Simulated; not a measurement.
# Sb2Be2Te2, PBEsol: a self-consistent calculation at fixed positions

Program: an electronic-structure code (development build), plane waves with its own PAW datasets. The cell is a known structure type with other elements put in, then strained and with its atoms displaced. It was generated, and needn't be a real material.

## Input

Lengths are in Å, energies in eV and positions fractional. Keys for the starting density, mixing and convergence are left out.

```yaml
crystal:
  lattice:
    - [4.325642, -0.039427, 0.009629]
    - [-2.196966, 3.85155, -0.101836]
    - [0.021656, -0.251961, 10.13256]
  atoms:
    - { symbol: Sb, position: [0.422872, 0.752609, 0.253955] }
    - { symbol: Sb, position: [0.700007, 0.338152, 0.760833] }
    - { symbol: Be, position: [0.389086, 0.668724, 0.757635] }
    - { symbol: Be, position: [0.576528, 0.330026, 0.280373] }
    - { symbol: Te, position: [0.971827, 0.976198, 0.000426] }
    - { symbol: Te, position: [0.035347, 0.091247, 0.528761] }
kpoints:
  mp_grid: { grid: [5, 5, 2], shift: [0.5, 0.5, 0.5] }
magnetization:
  spin_polarized: false
scf:
  occupations: { method: fermi_dirac }
  lower_state_search: "off"
hamiltonian:
  pseudopotentials: { kind: paw }
  xc: pbesol
basis:
  ecutwfc: 420
```

## Result

- Free energy: -26796.6127 eV per cell, -4466.1021 eV per atom (its zero depends on the PAW datasets)
- Energy extrapolated to zero smearing: -26796.5519 eV per cell
- Valence electrons: 66
- k-points at the start of the run: 25
- Spin: not polarised

Electrons near each atom are the smooth valence density's integral over a sphere (radii in Å: Sb 1.40, Be 1.31, Te 1.40). The spheres may overlap, only waves up to 11 Å⁻¹ are summed, and the values aren't ionic charges.

| Atom | Electrons |
|---|---|
| Sb 1 | 13.08 |
| Sb 2 | 13.04 |
| Be 3 | 1.53 |
| Be 4 | 1.63 |
| Te 5 | 13.89 |
| Te 6 | 13.91 |

Long-wave Fourier components of the smooth valence density, as its integral over the cell times exp(-iG·r), in electrons:

| h k l | d, Å | Re | Im |
|---|---|---|---|
| 0 0 1 | 10.123 | 0.61 | 2.68 |
| 0 0 2 | 5.061 | -1.28 | -1.86 |
| 0 1 0 | 3.828 | 14.3 | -2.81 |
| 1 -1 0 | 3.795 | 9.70 | 5.36 |
| 1 0 0 | 3.737 | 7.99 | 4.37 |
| 0 1 -1 | 3.641 | -17.1 | 10.6 |
| 1 -1 1 | 3.587 | 14.9 | -3.96 |
| 1 0 -1 | 3.530 | 13.3 | -2.83 |
| 0 1 1 | 3.522 | 19.6 | 2.72 |
| 1 -1 -1 | 3.521 | -13.8 | -3.84 |
| 1 0 1 | 3.482 | -12.4 | 12.4 |
| 0 0 3 | 3.374 | 0.48 | 5.29 |
| 0 1 -2 | 3.129 | 23.3 | -1.25 |
| 1 -1 2 | 3.078 | 29.9 | -2.00 |

This state isn't known to be the ground state.
